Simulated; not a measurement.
# Mo4S8AlAu, a composed functional: a self-consistent calculation at fixed positions

Program: an electronic-structure code (development build), plane waves with its own PAW datasets. The cell is a crystal's, with a point defect. It was generated, and needn't be a real material.

## Input

Lengths are in Å, energies in eV and positions fractional. Keys for the starting density, mixing and convergence are left out.

```yaml
crystal:
  lattice:
    - [7.094677, -0.343511, -0.088293]
    - [3.208549, 5.917002, -0.024716]
    - [3.335943, 1.861615, 5.552581]
  atoms:
    - { symbol: Mo, position: [0.383047, 0.405068, 0.380525] }
    - { symbol: S, position: [0.639222, 0.671714, 0.626366] }
    - { symbol: S, position: [0.667466, 0.679516, 0.070227] }
    - { symbol: S, position: [0.134625, 0.600847, 0.663255] }
    - { symbol: S, position: [0.668316, 0.054669, 0.632072] }
    - { symbol: Al, position: [0.037678, 0.042928, 0.946591] }
    - { symbol: S, position: [0.118695, 0.19204, 0.597048] }
    - { symbol: S, position: [0.657703, 0.125358, 0.140577] }
    - { symbol: S, position: [0.145251, 0.599482, 0.135685] }
    - { symbol: S, position: [0.139514, 0.136497, 0.135873] }
    - { symbol: Mo, position: [0.396744, 0.404892, 0.844513] }
    - { symbol: Mo, position: [0.816496, 0.374395, 0.414156] }
    - { symbol: Mo, position: [0.332116, 0.847103, 0.403659] }
    - { symbol: Au, position: [0.864359, 0.897321, 0.365262] }
kpoints:
  mp_grid: { grid: [3, 3, 3], shift: [0.0, 0.0, 0.0] }
magnetization:
  spin_polarized: false
scf:
  occupations: { method: tetrahedron }
  lower_state_search: "off"
hamiltonian:
  pseudopotentials: { kind: paw }
  xc: { exchange: { rpw86: 0.27, b88: 0.73 }, correlation: pbesol }
basis:
  ecutwfc: 420
```

## Result

- Free energy: -40992.5601 eV per cell, -2928.0400 eV per atom (its zero depends on the PAW datasets)
- Valence electrons: 126
- k-points at the start of the run: 14
- Spin: not polarised

Electrons near each atom are the smooth valence density's integral over a sphere (radii in Å: Mo 1.40, S 1.32, Al 1.40, Au 1.40). The spheres may overlap, only waves up to 11 Å⁻¹ are summed, and the values aren't ionic charges.

| Atom | Electrons |
|---|---|
| Mo 1 | 12.72 |
| S 2 | 5.60 |
| S 3 | 5.22 |
| S 4 | 5.84 |
| S 5 | 5.77 |
| Al 6 | 3.09 |
| S 7 | 5.76 |
| S 8 | 5.72 |
| S 9 | 5.54 |
| S 10 | 5.73 |
| Mo 11 | 12.71 |
| Mo 12 | 12.61 |
| Mo 13 | 12.73 |
| Au 14 | 18.69 |

Long-wave Fourier components of the smooth valence density, as its integral over the cell times exp(-iG·r), in electrons:

| h k l | d, Å | Re | Im |
|---|---|---|---|
| 1 0 0 | 6.034 | -4.23 | -0.71 |
| 0 1 0 | 5.700 | -5.36 | -1.32 |
| 0 0 1 | 5.589 | -29.7 | -21.5 |
| 1 1 1 | 5.479 | -6.20 | -1.68 |
| 1 0 1 | 5.019 | 3.54 | -15.4 |
| 0 1 1 | 4.918 | 1.68 | -16.2 |
| 1 1 0 | 4.849 | 10.4 | 16.9 |
| 1 -1 0 | 3.677 | 15.3 | 7.66 |
| 1 0 -1 | 3.552 | -10.8 | 1.89 |
| 2 1 1 | 3.531 | 14.3 | 2.86 |
| 0 1 -1 | 3.445 | -10.0 | 5.49 |
| 1 1 2 | 3.369 | -11.9 | 0.76 |
| 1 2 1 | 3.362 | 14.5 | -7.46 |
| 2 0 1 | 3.127 | 24.2 | -12.0 |

This state isn't known to be the ground state.
